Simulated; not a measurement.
# IrO6Ba2Sr, a composed functional: a self-consistent calculation at fixed positions

Program: an electronic-structure code (development build), plane waves with its own PAW datasets. The cell is a slab in vacuum. It was generated, and needn't be a real material.

## Input

Lengths are in Å, energies in eV and positions fractional. Keys for the starting density, mixing and convergence are left out.

```yaml
crystal:
  lattice:
    - [6.068655, 0.0, 0.0]
    - [-2.989714, -5.015848, 0.0]
    - [0.0, 0.0, 12.460626]
  atoms:
    - { symbol: Ir, position: [0.223327, 0.828019, 0.352743] }
    - { symbol: O, position: [0.090098, 0.984513, 0.283009] }
    - { symbol: O, position: [0.690536, 0.772383, 0.041967] }
    - { symbol: O, position: [0.248102, 0.283577, 0.032792] }
    - { symbol: O, position: [0.649795, 0.321741, 0.039013] }
    - { symbol: O, position: [0.545806, 0.002827, 0.256342] }
    - { symbol: O, position: [0.101008, 0.554879, 0.283795] }
    - { symbol: Ba, position: [0.562165, 0.522645, 0.238558] }
    - { symbol: Ba, position: [0.177033, 0.771163, 0.043627] }
    - { symbol: Sr, position: [0.878468, 0.189237, 0.141389] }
kpoints:
  mp_grid: { grid: [4, 4, 1], shift: [0.0, 0.5, 0.0] }
magnetization:
  spin_polarized: false
scf:
  occupations: { method: fermi_dirac }
  lower_state_search: "off"
hamiltonian:
  pseudopotentials: { kind: paw }
  xc: { exchange: r2scan, correlation: pbe }
basis:
  ecutwfc: 500
```

## Result

- Free energy: -30833.9221 eV per cell, -3083.3922 eV per atom (its zero depends on the PAW datasets)
- Energy extrapolated to zero smearing: -30833.7345 eV per cell
- Valence electrons: 83
- k-points at the start of the run: 8
- Spin: not polarised

Electrons near each atom are the smooth valence density's integral over a sphere (radii in Å: Ir 1.40, O 0.95, Ba 1.40, Sr 1.40). The spheres may overlap, only waves up to 11 Å⁻¹ are summed, and the values aren't ionic charges.

| Atom | Electrons |
|---|---|
| Ir 1 | 17.22 |
| O 2 | 5.80 |
| O 3 | 5.44 |
| O 4 | 5.41 |
| O 5 | 5.43 |
| O 6 | 5.61 |
| O 7 | 6.00 |
| Ba 8 | 7.34 |
| Ba 9 | 7.30 |
| Sr 10 | 8.26 |

Long-wave Fourier components of the smooth valence density, as its integral over the cell times exp(-iG·r), in electrons:

| h k l | d, Å | Re | Im |
|---|---|---|---|
| 0 0 1 | 12.461 | 20.4 | -53.7 |
| 0 0 2 | 6.230 | -7.40 | -1.55 |
| 1 0 0 | 5.213 | 2.85 | -12.3 |
| 1 -1 0 | 5.172 | -11.2 | -8.02 |
| 0 1 0 | 5.016 | 6.86 | 9.79 |
| 1 0 1 | 4.809 | -11.9 | 8.07 |
| 1 0 -1 | 4.809 | 6.25 | 14.1 |
| 1 -1 1 | 4.777 | 3.95 | 15.4 |
| 1 -1 -1 | 4.777 | 12.7 | -5.45 |
| 0 1 1 | 4.653 | 3.25 | -17.1 |
| 0 1 -1 | 4.653 | -13.0 | -4.04 |
| 0 0 3 | 4.154 | 27.2 | -2.56 |
| 1 0 2 | 3.998 | 16.2 | 6.06 |
| 1 0 -2 | 3.998 | -19.8 | 0.91 |

This state isn't known to be the ground state.
